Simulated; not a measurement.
# Mn2Ir2, PBE with spin-orbit coupling: a self-consistent calculation at fixed positions

Program: an electronic-structure code (development build), plane waves with its own PAW datasets. The cell is strained, with displaced atoms. It was generated, and needn't be a real material.

## Input

Lengths are in Å, energies in eV and positions fractional. Keys for the starting density, mixing and convergence are left out.

```yaml
crystal:
  lattice:
    - [3.838941, 0.014641, 0.012762]
    - [0.014641, 3.972483, -0.042364]
    - [0.01206, -0.040034, 3.838013]
  atoms:
    - { symbol: Mn, position: [0.028896, 0.583375, 0.518178] }
    - { symbol: Mn, position: [0.47251, 0.990022, 0.50627] }
    - { symbol: Ir, position: [0.054177, 0.973828, 0.922448] }
    - { symbol: Ir, position: [0.534989, 0.47766, 0.006536] }
kpoints:
  mp_grid: { grid: [5, 5, 5], shift: [0.0, 0.5, 0.5] }
magnetization:
  noncollinear: true
  spin_orbit: true
scf:
  occupations: { method: fermi_dirac }
hamiltonian:
  pseudopotentials: { kind: paw_fr }
  xc: pbe
basis:
  ecutwfc: 420
```

## Result

- Free energy: -31731.0882 eV per cell, -7932.7720 eV per atom (its zero depends on the PAW datasets)
- Energy extrapolated to zero smearing: -31730.9899 eV per cell
- Valence electrons: 64
- k-points at the start of the run: 63
- Spin: spinor wavefunctions, with every site's spin moment under 0.01 μB

Electrons near each atom are the smooth valence density's integral over a sphere (radii in Å: Mn 1.40, Ir 1.40). The spheres may overlap, only waves up to 11 Å⁻¹ are summed, and the values aren't ionic charges.

| Atom | Electrons |
|---|---|
| Mn 1 | 15.00 |
| Mn 2 | 14.88 |
| Ir 3 | 16.21 |
| Ir 4 | 15.90 |

Long-wave Fourier components of the smooth valence density, as its integral over the cell times exp(-iG·r), in electrons:

| h k l | d, Å | Re | Im |
|---|---|---|---|
| 0 1 0 | 3.972 | 1.50 | 7.07 |
| 1 0 0 | 3.839 | -0.47 | -5.58 |
| 0 0 1 | 3.837 | -0.84 | 7.00 |
| 0 1 -1 | 2.789 | -1.12 | -9.59 |
| 1 1 0 | 2.771 | 0.97 | 1.78 |
| 1 -1 0 | 2.750 | -2.65 | -12.0 |
| 0 1 1 | 2.731 | -3.75 | -1.50 |
| 1 0 1 | 2.723 | 0.54 | 7.80 |
| 1 0 -1 | 2.705 | -2.94 | -2.26 |
| 1 1 -1 | 2.257 | 27.2 | -6.89 |
| 1 -1 1 | 2.256 | 29.7 | -0.32 |
| 1 1 1 | 2.236 | 26.9 | -3.17 |
| 1 -1 -1 | 2.215 | 25.4 | -2.86 |
| 0 2 0 | 1.986 | 21.6 | -2.11 |

A later search on this cell and these settings reached a state 162 meV per atom lower, so the state above isn't the ground state.
